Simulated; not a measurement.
# Si4Hf4, BLYP: a self-consistent calculation at fixed positions

Program: an electronic-structure code (development build), plane waves with its own PAW datasets. The cell is strained, with displaced atoms. It was generated, and needn't be a real material.

## Input

Lengths are in Å, energies in eV and positions fractional. Keys for the starting density, mixing and convergence are left out.

```yaml
crystal:
  lattice:
    - [7.056462, 0.03922, 0.050183]
    - [0.021475, 3.808123, 0.055141]
    - [0.038047, 0.076353, 5.220025]
  atoms:
    - { symbol: Si, position: [0.036178, 0.270226, 0.612646] }
    - { symbol: Si, position: [0.470201, 0.739508, 0.131278] }
    - { symbol: Si, position: [0.550117, 0.186808, 0.858145] }
    - { symbol: Si, position: [0.955834, 0.736075, 0.361982] }
    - { symbol: Hf, position: [0.169878, 0.212815, 0.117402] }
    - { symbol: Hf, position: [0.320382, 0.782439, 0.622571] }
    - { symbol: Hf, position: [0.691874, 0.249242, 0.35821] }
    - { symbol: Hf, position: [0.802765, 0.749005, 0.875966] }
kpoints:
  mp_grid: { grid: [3, 5, 4], shift: [0.5, 0.0, 0.5] }
magnetization:
  spin_polarized: false
scf:
  occupations: { method: methfessel_paxton, width: 0.0211 }
  lower_state_search: "off"
hamiltonian:
  pseudopotentials: { kind: paw }
  xc: blyp
basis:
  ecutwfc: 420
```

## Result

- Free energy: -65541.2918 eV per cell, -8192.6615 eV per atom (its zero depends on the PAW datasets)
- Energy extrapolated to zero smearing: -65541.2917 eV per cell
- Valence electrons: 120
- k-points at the start of the run: 30
- Spin: not polarised

Electrons near each atom are the smooth valence density's integral over a sphere (radii in Å: Si 1.40, Hf 1.40). The spheres may overlap, only waves up to 11 Å⁻¹ are summed, and the values aren't ionic charges.

| Atom | Electrons |
|---|---|
| Si 1 | 3.84 |
| Si 2 | 3.83 |
| Si 3 | 3.94 |
| Si 4 | 3.92 |
| Hf 5 | 24.04 |
| Hf 6 | 24.05 |
| Hf 7 | 24.15 |
| Hf 8 | 24.19 |

Long-wave Fourier components of the smooth valence density, as its integral over the cell times exp(-iG·r), in electrons:

| h k l | d, Å | Re | Im |
|---|---|---|---|
| 1 0 0 | 7.056 | 0.55 | 2.97 |
| 0 0 1 | 5.218 | 2.09 | -1.34 |
| 1 0 1 | 4.224 | 19.8 | -0.74 |
| 1 0 -1 | 4.167 | 15.6 | 4.61 |
| 0 1 0 | 3.807 | 8.89 | 0.29 |
| 2 0 0 | 3.528 | -46.1 | -2.61 |
| 1 1 0 | 3.366 | -0.07 | -11.1 |
| 1 -1 0 | 3.335 | -0.77 | -3.03 |
| 0 1 1 | 3.119 | -45.8 | -1.08 |
| 0 1 -1 | 3.034 | 46.8 | -1.17 |
| 2 0 1 | 2.942 | -34.4 | -6.81 |
| 2 0 -1 | 2.904 | 32.8 | -4.54 |
| 1 1 1 | 2.871 | -39.4 | -7.00 |
| 1 -1 -1 | 2.834 | 44.5 | -0.28 |

This state isn't known to be the ground state.
